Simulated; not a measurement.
# Hg3Sr3O6, a composed functional: a self-consistent calculation at fixed positions

Program: an electronic-structure code (development build), plane waves with its own PAW datasets. The cell is a known structure type with other elements put in, at an estimated volume, with no exact symmetry. It was generated, and needn't be a real material.

## Input

Lengths are in Å, energies in eV and positions fractional. Keys for the starting density, mixing and convergence are left out.

```yaml
crystal:
  lattice:
    - [3.72084314, 0.00775763, -0.00985102]
    - [-1.8537037, 3.21613263, 0.00100015]
    - [-0.04880555, -0.02245792, 18.34375968]
  atoms:
    - { symbol: Hg, position: [0.388636, 0.006233, 0.668266] }
    - { symbol: Hg, position: [0.001812, 0.375592, 0.335219] }
    - { symbol: Hg, position: [0.617628, 0.617276, 0.00416] }
    - { symbol: Sr, position: [0.36227, 0.006371, 0.168076] }
    - { symbol: Sr, position: [0.051506, 0.413434, 0.832689] }
    - { symbol: Sr, position: [0.647383, 0.621396, 0.503605] }
    - { symbol: O, position: [0.609476, 0.602115, 0.114542] }
    - { symbol: O, position: [0.381038, 0.043851, 0.765974] }
    - { symbol: O, position: [0.000155, 0.368529, 0.433586] }
    - { symbol: O, position: [0.600935, 0.610366, 0.903727] }
    - { symbol: O, position: [0.000476, 0.366235, 0.226432] }
    - { symbol: O, position: [0.347427, 0.98657, 0.561702] }
kpoints:
  mp_grid: { grid: [6, 6, 1], shift: [0.0, 0.5, 0.5] }
magnetization:
  spin_polarized: false
scf:
  occupations: { method: fermi_dirac }
  lower_state_search: "off"
hamiltonian:
  pseudopotentials: { kind: paw }
  xc: { exchange: rpbe, correlation: lyp }
basis:
  ecutwfc: 420
```

## Result

- Free energy: -55513.6979 eV per cell, -4626.1415 eV per atom (its zero depends on the PAW datasets)
- Energy extrapolated to zero smearing: -55513.6978 eV per cell
- Valence electrons: 126
- k-points at the start of the run: 18
- Spin: not polarised

Electrons near each atom are the smooth valence density's integral over a sphere (radii in Å: Hg 1.40, Sr 1.40, O 0.95). The spheres may overlap, only waves up to 11 Å⁻¹ are summed, and the values aren't ionic charges.

| Atom | Electrons |
|---|---|
| Hg 1 | 19.18 |
| Hg 2 | 19.12 |
| Hg 3 | 19.00 |
| Sr 4 | 8.37 |
| Sr 5 | 8.23 |
| Sr 6 | 8.24 |
| O 7 | 5.70 |
| O 8 | 5.83 |
| O 9 | 5.82 |
| O 10 | 5.80 |
| O 11 | 5.71 |
| O 12 | 5.73 |

Long-wave Fourier components of the smooth valence density, as the integral over the cell of the density times exp(-iG·r), in electrons:

| h k l | d, Å | Re | Im |
|---|---|---|---|
| 0 0 1 | 18.343 | -0.25 | -0.84 |
| 0 0 2 | 9.172 | -0.58 | -1.61 |
| 0 0 3 | 6.114 | 15.7 | -1.51 |
| 0 0 4 | 4.586 | -0.13 | 1.59 |
| 0 0 5 | 3.669 | 0.97 | 3.35 |
| 1 0 0 | 3.228 | -12.4 | -2.50 |
| 0 1 0 | 3.220 | -13.4 | -2.30 |
| 1 -1 0 | 3.216 | -9.64 | -1.06 |
| 1 0 -1 | 3.182 | -25.3 | 37.6 |
| 1 0 1 | 3.176 | -4.58 | -9.48 |
| 0 1 -1 | 3.173 | -5.79 | -6.89 |
| 0 1 1 | 3.170 | -23.4 | 37.9 |
| 1 -1 -1 | 3.169 | 7.91 | 1.13 |
| 1 -1 1 | 3.166 | 45.4 | 0.17 |

This state isn't known to be the ground state.
